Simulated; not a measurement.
# Na4H8P4, r2SCAN: a self-consistent calculation at fixed positions

Program: an electronic-structure code (development build), plane waves with its own PAW datasets. The cell is a known structure type with other elements put in, at an estimated volume, with no exact symmetry. It was generated, and needn't be a real material.

## Input

Lengths are in Å, energies in eV and positions fractional. Keys for the starting density, mixing and convergence are left out.

```yaml
crystal:
  lattice:
    - [5.20194631, -0.03688116, 0.06050334]
    - [-0.048339, 7.03930228, 0.02135608]
    - [0.05830194, 0.01570095, 5.07479529]
  atoms:
    - { symbol: Na, position: [0.567199, 0.869644, 0.012064] }
    - { symbol: Na, position: [0.443001, 0.123793, 0.518944] }
    - { symbol: Na, position: [0.919534, 0.371317, 0.504009] }
    - { symbol: Na, position: [0.07942, 0.632093, 0.014019] }
    - { symbol: H, position: [0.381797, 0.160518, 0.088689] }
    - { symbol: H, position: [0.610782, 0.839134, 0.579436] }
    - { symbol: H, position: [0.109827, 0.663136, 0.578812] }
    - { symbol: H, position: [0.891581, 0.337098, 0.09516] }
    - { symbol: H, position: [0.957112, 0.91578, 0.160148] }
    - { symbol: H, position: [0.049946, 0.089826, 0.657518] }
    - { symbol: H, position: [0.544169, 0.418015, 0.663059] }
    - { symbol: H, position: [0.466801, 0.590839, 0.154409] }
    - { symbol: P, position: [0.057419, 0.128263, 0.998809] }
    - { symbol: P, position: [0.932691, 0.868688, 0.507241] }
    - { symbol: P, position: [0.434334, 0.635258, 0.501127] }
    - { symbol: P, position: [0.562686, 0.381017, 0.991223] }
kpoints:
  mp_grid: { grid: [4, 3, 4], shift: [0.0, 0.5, 0.0] }
magnetization:
  spin_polarized: false
scf:
  occupations: { method: gaussian, width: 0.041 }
hamiltonian:
  pseudopotentials: { kind: paw }
  xc: r2scan
basis:
  ecutwfc: 500
```

## Result

- Free energy: -9113.2965 eV per cell, -569.5810 eV per atom (its zero depends on the PAW datasets)
- Energy extrapolated to zero smearing: -9113.2965 eV per cell
- Valence electrons: 64
- k-points at the start of the run: 26
- Spin: not polarised

Electrons near each atom are the smooth valence density's integral over a sphere (radii in Å: Na 1.40, H 0.66, P 1.39). The spheres may overlap, only waves up to 11 Å⁻¹ are summed, and the values aren't ionic charges.

| Atom | Electrons |
|---|---|
| Na 1 | 8.33 |
| Na 2 | 8.32 |
| Na 3 | 8.33 |
| Na 4 | 8.32 |
| H 5 | 0.61 |
| H 6 | 0.65 |
| H 7 | 0.64 |
| H 8 | 0.62 |
| H 9 | 0.63 |
| H 10 | 0.62 |
| H 11 | 0.64 |
| H 12 | 0.63 |
| P 13 | 4.58 |
| P 14 | 4.60 |
| P 15 | 4.60 |
| P 16 | 4.58 |

Long-wave Fourier components of the smooth valence density, as its integral over the cell times exp(-iG·r), in electrons:

| h k l | d, Å | Re | Im |
|---|---|---|---|
| 0 1 0 | 7.039 | 0.15 | 0.75 |
| 1 0 0 | 5.200 | -0.71 | 0.65 |
| 0 0 1 | 5.074 | -0.05 | 0.16 |
| 1 -1 0 | 4.211 | -10.5 | 0.35 |
| 1 1 0 | 4.155 | -8.33 | -0.13 |
| 0 1 1 | 4.128 | 1.40 | 11.8 |
| 0 1 -1 | 4.104 | -1.92 | 10.9 |
| 1 0 1 | 3.675 | 0.23 | -2.16 |
| 1 0 -1 | 3.590 | 0.06 | -0.62 |
| 0 2 0 | 3.519 | -1.67 | -0.04 |
| 1 -1 1 | 3.264 | 2.18 | 6.15 |
| 1 1 1 | 3.250 | 0.36 | 5.07 |
| 1 -1 -1 | 3.217 | -0.17 | 5.31 |
| 1 1 -1 | 3.180 | 0.14 | 5.07 |

This state isn't known to be the ground state.
